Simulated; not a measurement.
# O, r2SCAN: a self-consistent calculation at fixed positions

Program: an electronic-structure code (development build), plane waves with its own PAW datasets. The system is an isolated atom, molecule or cluster in a periodic box.

## Input

Lengths are in Å, energies in eV and positions fractional. Keys for the starting density, mixing and convergence are left out.

```yaml
crystal:
  lattice:
    - [11.7805, 0.0, 0.0]
    - [0.0, 10.089256, 0.0]
    - [0.0, 0.0, 8.636981]
  atoms:
    - { symbol: O, position: [0.66592, 0.009082, 0.214582] }
kpoints:
  mp_grid: { grid: [1, 1, 1], shift: [0.0, 0.0, 0.0] }
magnetization:
  spin_polarized: false
scf:
  occupations: { method: fermi_dirac }
  lower_state_search: "off"
hamiltonian:
  pseudopotentials: { kind: paw }
  xc: r2scan
basis:
  ecutwfc: 500
```

## Result

- Free energy: -560.6442 eV per cell, -560.6442 eV per atom (its zero depends on the PAW datasets)
- Energy extrapolated to zero smearing: -560.4532 eV per cell
- Valence electrons: 6
- k-points at the start of the run: 1
- Spin: not polarised

Electrons near each atom are the smooth valence density's integral over a sphere (radii in Å: O 0.95). The spheres may overlap, only waves up to 11 Å⁻¹ are summed, and the values aren't ionic charges.

| Atom | Electrons |
|---|---|
| O 1 | 5.02 |

Long-wave Fourier components of the smooth valence density, as its integral over the cell times exp(-iG·r), in electrons:

| h k l | d, Å | Re | Im |
|---|---|---|---|
| 1 0 0 | 11.780 | -2.95 | 5.05 |
| 0 1 0 | 10.089 | 5.79 | -0.33 |
| 0 0 1 | 8.637 | 1.26 | -5.58 |
| 1 1 0 | 7.663 | -2.57 | 5.04 |
| 1 -1 0 | 7.663 | -3.12 | 4.71 |
| 1 0 1 | 6.965 | 4.08 | 3.81 |
| 1 0 -1 | 6.965 | -5.32 | -1.68 |
| 0 1 1 | 6.561 | 0.91 | -5.46 |
| 0 1 -1 | 6.561 | 1.53 | 5.32 |
| 2 0 0 | 5.890 | -2.67 | -4.73 |
| 1 1 1 | 5.732 | 4.15 | 3.45 |
| 1 1 -1 | 5.732 | -5.23 | -1.33 |
| 1 -1 1 | 5.732 | 3.73 | 3.90 |
| 1 -1 -1 | 5.732 | -5.05 | -1.92 |

This state isn't known to be the ground state.
